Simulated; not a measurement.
# O4I2Ge2Ba2, r2SCAN: a self-consistent calculation at fixed positions

Program: an electronic-structure code (development build), plane waves with its own PAW datasets. The cell is a known structure type with other elements put in, at an estimated volume. It was generated, and needn't be a real material.

## Input

Lengths are in Å, energies in eV and positions fractional. Keys for the starting density, mixing and convergence are left out.

```yaml
crystal:
  lattice:
    - [5.881547, 0.0, 0.0]
    - [2.940773, -6.816885, 0.0]
    - [0.0, 0.0, -5.659866]
  atoms:
    - { symbol: O, position: [0.251, 0.0, 0.0] }
    - { symbol: O, position: [0.749, 0.0, 0.5] }
    - { symbol: O, position: [0.749, 0.0, 0.0] }
    - { symbol: O, position: [0.251, 0.0, 0.5] }
    - { symbol: I, position: [0.748, 0.504, 0.75] }
    - { symbol: I, position: [0.252, 0.496, 0.25] }
    - { symbol: Ge, position: [0.0689, 0.8622, 0.75] }
    - { symbol: Ge, position: [0.9311, 0.1378, 0.25] }
    - { symbol: Ba, position: [0.3971, 0.2058, 0.75] }
    - { symbol: Ba, position: [0.6029, 0.7942, 0.25] }
kpoints:
  mp_grid: { grid: [4, 3, 3], shift: [0.0, 0.0, 0.0] }
magnetization:
  spin_polarized: false
scf:
  occupations: { method: fermi_dirac }
  lower_state_search: "off"
hamiltonian:
  pseudopotentials: { kind: paw }
  xc: r2scan
basis:
  ecutwfc: 500
```

## Result

- Free energy: -37869.1351 eV per cell, -3786.9135 eV per atom (its zero depends on the PAW datasets)
- Energy extrapolated to zero smearing: -37869.0132 eV per cell
- Valence electrons: 106
- k-points at the start of the run: 14
- Spin: not polarised

Electrons near each atom are the smooth valence density's integral over a sphere (radii in Å: O 0.95, I 1.40, Ge 1.40, Ba 1.40). The spheres may overlap, only waves up to 11 Å⁻¹ are summed, and the values aren't ionic charges.

| Atom | Electrons |
|---|---|
| O 1 | 5.58 |
| O 2 | 5.58 |
| O 3 | 5.58 |
| O 4 | 5.58 |
| I 5 | 15.14 |
| I 6 | 15.14 |
| Ge 7 | 12.40 |
| Ge 8 | 12.40 |
| Ba 9 | 7.48 |
| Ba 10 | 7.48 |

Long-wave Fourier components of the smooth valence density, as its integral over the cell times exp(-iG·r), in electrons:

| h k l | d, Å | Re | Im |
|---|---|---|---|
| 0 1 0 | 6.817 | 13.4 | 0.00 |
| 1 0 0 | 5.401 | 10.3 | 0.00 |
| 1 1 0 | 5.401 | 10.3 | 0.00 |
| 0 1 1 | 4.355 | -6.65 | 0.00 |
| 0 1 -1 | 4.355 | 6.65 | 0.00 |
| 1 0 1 | 3.907 | -9.33 | 0.00 |
| 1 0 -1 | 3.907 | 9.33 | 0.00 |
| 1 1 1 | 3.907 | 9.33 | 0.00 |
| 1 1 -1 | 3.907 | -9.33 | 0.00 |
| 1 2 0 | 3.596 | 9.57 | 0.00 |
| 1 -1 0 | 3.596 | 9.57 | 0.00 |
| 0 2 0 | 3.408 | 31.1 | 0.00 |
| 1 -1 1 | 3.035 | 45.5 | 0.00 |
| 1 -1 -1 | 3.035 | -45.5 | 0.00 |

This state isn't known to be the ground state.
